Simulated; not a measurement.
# Zr2In2Au5PbY, r2SCAN: a self-consistent calculation at fixed positions

Program: an electronic-structure code (development build), plane waves with its own PAW datasets. The cell is a stack of two films. It was generated, and needn't be a real material.

## Input

Lengths are in Å, energies in eV and positions fractional. Keys for the starting density, mixing and convergence are left out.

```yaml
crystal:
  lattice:
    - [4.759448, -0.049648, 0.05333]
    - [2.42272, -4.111353, 0.038595]
    - [0.1393, -0.035983, 12.317507]
  atoms:
    - { symbol: Zr, position: [0.581303, 0.734345, 0.263671] }
    - { symbol: Zr, position: [0.926315, 0.048695, 0.568697] }
    - { symbol: In, position: [0.907297, 0.06592, 0.115269] }
    - { symbol: In, position: [0.27442, 0.376736, 0.416397] }
    - { symbol: Au, position: [0.248555, 0.383149, 0.190696] }
    - { symbol: Au, position: [0.586097, 0.719362, 0.493032] }
    - { symbol: Au, position: [0.57656, 0.724664, 0.034441] }
    - { symbol: Au, position: [0.912754, 0.059749, 0.339087] }
    - { symbol: Pb, position: [0.770641, 0.574512, 0.729537] }
    - { symbol: Au, position: [0.114654, 0.896246, 0.809902] }
    - { symbol: "Y", position: [0.441639, 0.234836, 0.892651] }
kpoints:
  mp_grid: { grid: [5, 5, 2], shift: [0.5, 0.5, 0.5] }
magnetization:
  spin_polarized: false
scf:
  occupations: { method: cold, width: 0.0157 }
  lower_state_search: "off"
hamiltonian:
  pseudopotentials: { kind: paw }
  xc: r2scan
basis:
  ecutwfc: 500
```

## Result

- Free energy: -101216.6360 eV per cell, -9201.5124 eV per atom (its zero depends on the PAW datasets)
- Energy extrapolated to zero smearing: -101216.6360 eV per cell
- Valence electrons: 170
- k-points at the start of the run: 25
- Spin: not polarised

Electrons near each atom are the smooth valence density's integral over a sphere (radii in Å: Zr 1.40, In 1.40, Au 1.40, Pb 1.40, Y 1.40). The spheres may overlap, only waves up to 11 Å⁻¹ are summed, and the values aren't ionic charges.

| Atom | Electrons |
|---|---|
| Zr 1 | 10.01 |
| Zr 2 | 9.87 |
| In 3 | 11.54 |
| In 4 | 11.59 |
| Au 5 | 18.01 |
| Au 6 | 18.04 |
| Au 7 | 17.93 |
| Au 8 | 18.10 |
| Pb 9 | 12.17 |
| Au 10 | 17.98 |
| Y 11 | 8.83 |

Long-wave Fourier components of the smooth valence density, as its integral over the cell times exp(-iG·r), in electrons:

| h k l | d, Å | Re | Im |
|---|---|---|---|
| 0 0 1 | 12.315 | -3.09 | -21.7 |
| 0 0 2 | 6.157 | -5.78 | 8.11 |
| 1 1 0 | 4.149 | 9.29 | -13.9 |
| 0 0 3 | 4.105 | -19.5 | -16.9 |
| 0 1 0 | 4.086 | 9.78 | 14.9 |
| 1 0 0 | 4.075 | -0.52 | 8.01 |
| 1 1 1 | 3.959 | 8.61 | 9.41 |
| 1 1 -1 | 3.906 | -12.6 | -4.92 |
| 1 0 1 | 3.888 | -9.45 | -3.07 |
| 0 1 1 | 3.884 | -13.9 | 3.95 |
| 0 1 -1 | 3.872 | 15.8 | -2.40 |
| 1 0 -1 | 3.850 | -2.96 | -13.1 |
| 1 1 2 | 3.477 | -16.0 | -4.02 |
| 1 0 2 | 3.424 | -15.5 | 12.7 |

This state isn't known to be the ground state.
